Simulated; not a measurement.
# PFH2, r2SCAN: a self-consistent calculation at fixed positions

Program: an electronic-structure code (development build), plane waves with its own PAW datasets. The system is an isolated atom, molecule or cluster in a periodic box.

## Input

Lengths are in Å, energies in eV and positions fractional. Keys for the starting density, mixing and convergence are left out.

```yaml
crystal:
  lattice:
    - [13.222171, 0.0, 0.0]
    - [0.0, 12.720079, 0.0]
    - [0.0, 0.0, 13.874676]
  atoms:
    - { symbol: P, position: [0.455105694, 0.463037925, 0.515668075] }
    - { symbol: F, position: [0.453547987, 0.538754996, 0.419475739] }
    - { symbol: H, position: [0.559823438, 0.457551376, 0.524736969] }
    - { symbol: H, position: [0.440176562, 0.542448624, 0.580524261] }
kpoints:
  mp_grid: { grid: [1, 1, 1], shift: [0.0, 0.0, 0.0] }
magnetization:
  spin_polarized: false
scf:
  occupations: { method: fermi_dirac }
  lower_state_search: "off"
hamiltonian:
  pseudopotentials: { kind: paw }
  xc: r2scan
basis:
  ecutwfc: 500
```

## Result

- Free energy: -1600.4827 eV per cell, -400.1207 eV per atom (its zero depends on the PAW datasets)
- Energy extrapolated to zero smearing: -1600.4827 eV per cell
- Valence electrons: 14
- k-points at the start of the run: 1
- Spin: not polarised

Electrons near each atom are the smooth valence density's integral over a sphere (radii in Å: P 1.39, F 0.96, H 0.66). The spheres may overlap, only waves up to 11 Å⁻¹ are summed, and the values aren't ionic charges.

| Atom | Electrons |
|---|---|
| P 1 | 5.68 |
| F 2 | 6.79 |
| H 3 | 0.78 |
| H 4 | 0.80 |

Long-wave Fourier components of the smooth valence density, as its integral over the cell times exp(-iG·r), in electrons:

| h k l | d, Å | Re | Im |
|---|---|---|---|
| 0 0 1 | 13.875 | -12.6 | -2.37 |
| 1 0 0 | 13.222 | -13.0 | -3.35 |
| 0 1 0 | 12.720 | -13.1 | 0.60 |
| 1 0 1 | 9.572 | 10.9 | 5.24 |
| 1 0 -1 | 9.572 | 12.4 | 0.69 |
| 0 1 1 | 9.376 | 12.6 | 1.90 |
| 0 1 -1 | 9.376 | 11.0 | -2.67 |
| 1 1 0 | 9.167 | 12.5 | 2.51 |
| 1 -1 0 | 9.167 | 11.8 | 3.75 |
| 1 1 1 | 7.648 | -11.3 | -4.75 |
| 1 1 -1 | 7.648 | -11.1 | 0.05 |
| 1 -1 1 | 7.648 | -9.17 | -5.16 |
| 1 -1 -1 | 7.648 | -12.2 | -1.21 |
| 0 0 2 | 6.937 | 8.89 | 3.92 |

This state isn't known to be the ground state.
